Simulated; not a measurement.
# FCsNb2Cl7, a composed functional: a self-consistent calculation at fixed positions

Program: an electronic-structure code (development build), plane waves with its own PAW datasets. The cell is a known structure type with other elements put in, at an estimated volume. It was generated, and needn't be a real material.

## Input

Lengths are in Å, energies in eV and positions fractional. Keys for the starting density, mixing and convergence are left out.

```yaml
crystal:
  lattice:
    - [4.670876, 0.0, 0.0]
    - [0.0, 4.670876, 0.0]
    - [0.0, 0.0, 13.338529]
  atoms:
    - { symbol: F, position: [0.0, 0.0, 0.0] }
    - { symbol: Cs, position: [0.0, 0.0, 0.5] }
    - { symbol: Nb, position: [0.5, 0.5, 0.20139] }
    - { symbol: Nb, position: [0.5, 0.5, 0.79861] }
    - { symbol: Cl, position: [0.0, 0.5, 0.1634] }
    - { symbol: Cl, position: [0.5, 0.0, 0.1634] }
    - { symbol: Cl, position: [0.0, 0.5, 0.8366] }
    - { symbol: Cl, position: [0.5, 0.0, 0.8366] }
    - { symbol: Cl, position: [0.5, 0.5, 0.3569] }
    - { symbol: Cl, position: [0.5, 0.5, 0.6431] }
    - { symbol: Cl, position: [0.5, 0.5, 0.0] }
kpoints:
  mp_grid: { grid: [4, 4, 2], shift: [0.5, 0.5, 0.5] }
magnetization:
  spin_polarized: false
scf:
  occupations: { method: fermi_dirac, width: 0.0355 }
  lower_state_search: "off"
hamiltonian:
  pseudopotentials: { kind: paw }
  xc: { exchange: r2scan, correlation: pbesol }
basis:
  ecutwfc: 500
```

## Result

- Free energy: -23263.3944 eV per cell, -2114.8540 eV per atom (its zero depends on the PAW datasets)
- Energy extrapolated to zero smearing: -23263.3682 eV per cell
- Valence electrons: 91
- k-points at the start of the run: 3
- Spin: not polarised

Electrons near each atom are the smooth valence density's integral over a sphere (radii in Å: F 0.96, Cs 1.40, Nb 1.40, Cl 1.28). The spheres may overlap, only waves up to 11 Å⁻¹ are summed, and the values aren't ionic charges.

| Atom | Electrons |
|---|---|
| F 1 | 6.59 |
| Cs 2 | 6.68 |
| Nb 3 | 11.63 |
| Nb 4 | 11.63 |
| Cl 5 | 6.34 |
| Cl 6 | 6.34 |
| Cl 7 | 6.34 |
| Cl 8 | 6.34 |
| Cl 9 | 6.53 |
| Cl 10 | 6.53 |
| Cl 11 | 6.22 |

Long-wave Fourier components of the smooth valence density, as its integral over the cell times exp(-iG·r), in electrons:

| h k l | d, Å | Re | Im |
|---|---|---|---|
| 0 0 1 | 13.338 | 18.8 | 0.00 |
| 0 0 2 | 6.669 | -12.2 | 0.00 |
| 0 1 0 | 4.671 | -22.7 | 0.00 |
| 1 0 0 | 4.671 | -22.7 | 0.00 |
| 0 0 3 | 4.446 | -19.0 | 0.00 |
| 0 1 1 | 4.408 | -2.70 | 0.00 |
| 0 1 -1 | 4.408 | -2.70 | 0.00 |
| 1 0 1 | 4.408 | -2.70 | 0.00 |
| 1 0 -1 | 4.408 | -2.70 | 0.00 |
| 0 1 2 | 3.826 | 21.7 | 0.00 |
| 0 1 -2 | 3.826 | 21.7 | 0.00 |
| 1 0 2 | 3.826 | 21.7 | 0.00 |
| 1 0 -2 | 3.826 | 21.7 | 0.00 |
| 0 0 4 | 3.335 | 2.97 | 0.00 |

This state isn't known to be the ground state.
